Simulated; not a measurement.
# As2Fe2Li2Ni, LDA: a self-consistent calculation at fixed positions

Program: an electronic-structure code (development build), plane waves with its own PAW datasets. The cell is a crystal's, with a point defect. It was generated, and needn't be a real material.

## Input

Lengths are in Å, energies in eV and positions fractional. Keys for the starting density, mixing and convergence are left out.

```yaml
crystal:
  lattice:
    - [3.797346, 0.037454, 0.1147]
    - [0.037454, 3.888896, 0.05595]
    - [0.192245, 0.093775, 6.188895]
  atoms:
    - { symbol: As, position: [0.214765, 0.270435, 0.20833] }
    - { symbol: As, position: [0.711705, 0.680938, 0.787913] }
    - { symbol: Fe, position: [0.703692, 0.239826, 0.998737] }
    - { symbol: Fe, position: [0.287429, 0.714251, 0.002514] }
    - { symbol: Li, position: [0.232395, 0.228095, 0.665975] }
    - { symbol: Li, position: [0.720084, 0.714838, 0.309761] }
    - { symbol: Ni, position: [0.841654, 0.247926, 0.479072] }
kpoints:
  mp_grid: { grid: [5, 5, 3], shift: [0.0, 0.5, 0.5] }
magnetization:
  spin_polarized: false
scf:
  occupations: { method: fermi_dirac }
  lower_state_search: "off"
hamiltonian:
  pseudopotentials: { kind: paw }
  xc: lda
basis:
  ecutwfc: 420
```

## Result

- Free energy: -24563.8222 eV per cell, -3509.1175 eV per atom (its zero depends on the PAW datasets)
- Energy extrapolated to zero smearing: -24563.7504 eV per cell
- Valence electrons: 86
- k-points at the start of the run: 38
- Spin: not polarised

Electrons near each atom are the smooth valence density's integral over a sphere (radii in Å: As 1.40, Fe 1.40, Li 1.40, Ni 1.38). The spheres may overlap, only waves up to 11 Å⁻¹ are summed, and the values aren't ionic charges.

| Atom | Electrons |
|---|---|
| As 1 | 14.88 |
| As 2 | 14.78 |
| Fe 3 | 16.37 |
| Fe 4 | 16.55 |
| Li 5 | 3.47 |
| Li 6 | 3.26 |
| Ni 7 | 17.89 |

Long-wave Fourier components of the smooth valence density, as its integral over the cell times exp(-iG·r), in electrons:

| h k l | d, Å | Re | Im |
|---|---|---|---|
| 0 0 1 | 6.178 | 17.2 | -2.42 |
| 0 1 0 | 3.887 | -8.50 | -16.4 |
| 1 0 0 | 3.792 | 1.13 | 12.3 |
| 0 1 1 | 3.333 | -21.4 | 11.4 |
| 1 0 1 | 3.323 | -29.5 | -17.2 |
| 0 1 -1 | 3.248 | 14.1 | 15.9 |
| 1 0 -1 | 3.147 | 1.00 | -6.67 |
| 0 0 2 | 3.089 | 16.4 | 2.68 |
| 1 1 0 | 2.739 | 11.9 | -11.3 |
| 1 -1 0 | 2.690 | -9.36 | 10.9 |
| 1 1 1 | 2.566 | 10.6 | 9.49 |
| 1 -1 1 | 2.488 | -0.60 | -2.42 |
| 1 0 2 | 2.470 | -12.3 | 8.70 |
| 0 1 2 | 2.453 | -3.95 | -13.4 |

This state isn't known to be the ground state.
